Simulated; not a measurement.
# S2SmRbAl, a composed functional: a self-consistent calculation at fixed positions

Program: an electronic-structure code (development build), plane waves with its own PAW datasets. The cell is a crystal's, with a point defect. It was generated, and needn't be a real material.

## Input

Lengths are in Å, energies in eV and positions fractional. Keys for the starting density, mixing and convergence are left out.

```yaml
crystal:
  lattice:
    - [2.146644, 3.746472, -0.020273]
    - [-2.144495, 3.745231, -0.013043]
    - [-0.014211, -2.533141, 8.067047]
  atoms:
    - { symbol: S, position: [0.227399, 0.232644, 0.701816] }
    - { symbol: S, position: [0.767149, 0.764026, 0.295337] }
    - { symbol: Sm, position: [0.500675, 0.506617, 0.502317] }
    - { symbol: Rb, position: [0.007837, 0.998762, 0.998123] }
    - { symbol: Al, position: [0.945425, 0.777046, 0.653799] }
kpoints:
  mp_grid: { grid: [5, 5, 3], shift: [0.0, 0.5, 0.5] }
magnetization:
  spin_polarized: false
scf:
  occupations: { method: cold, width: 0.0754 }
  lower_state_search: "off"
hamiltonian:
  pseudopotentials: { kind: paw }
  xc:
    exchange: { pbe: { weight: 1.0, kappa: 0.617, mu: 0.2437 } }
    correlation: lda
basis:
  ecutwfc: 420
```

## Result

- Free energy: -14047.8266 eV per cell, -2809.5653 eV per atom (its zero depends on the PAW datasets)
- Energy extrapolated to zero smearing: -14047.8319 eV per cell
- Valence electrons: 40
- k-points at the start of the run: 38
- Spin: not polarised

Electrons near each atom are the smooth valence density's integral over a sphere (radii in Å: S 1.32, Sm 1.40, Rb 1.40, Al 1.40). The spheres may overlap, only waves up to 11 Å⁻¹ are summed, and the values aren't ionic charges.

| Atom | Electrons |
|---|---|
| S 1 | 5.55 |
| S 2 | 5.31 |
| Sm 3 | 13.91 |
| Rb 4 | 7.50 |
| Al 5 | 2.61 |

Long-wave Fourier components of the smooth valence density, as its integral over the cell times exp(-iG·r), in electrons:

| h k l | d, Å | Re | Im |
|---|---|---|---|
| 0 0 1 | 8.056 | -11.1 | 2.17 |
| 0 0 2 | 4.028 | 9.44 | -1.56 |
| 1 1 -1 | 3.707 | -3.71 | -0.46 |
| 0 1 0 | 3.678 | -4.33 | 1.62 |
| 1 0 0 | 3.677 | -3.30 | 0.23 |
| 1 1 0 | 3.569 | 8.21 | 0.06 |
| 1 0 -1 | 3.567 | 8.07 | -1.16 |
| 0 1 -1 | 3.559 | 9.07 | -0.95 |
| 1 1 -2 | 3.196 | 18.8 | -0.66 |
| 0 1 1 | 3.167 | 18.5 | -0.83 |
| 1 0 1 | 3.160 | 18.5 | 0.08 |
| 1 0 -2 | 2.961 | -2.56 | -0.13 |
| 0 1 -2 | 2.951 | -2.63 | -0.11 |
| 1 1 1 | 2.948 | -2.31 | 0.13 |

This state isn't known to be the ground state.
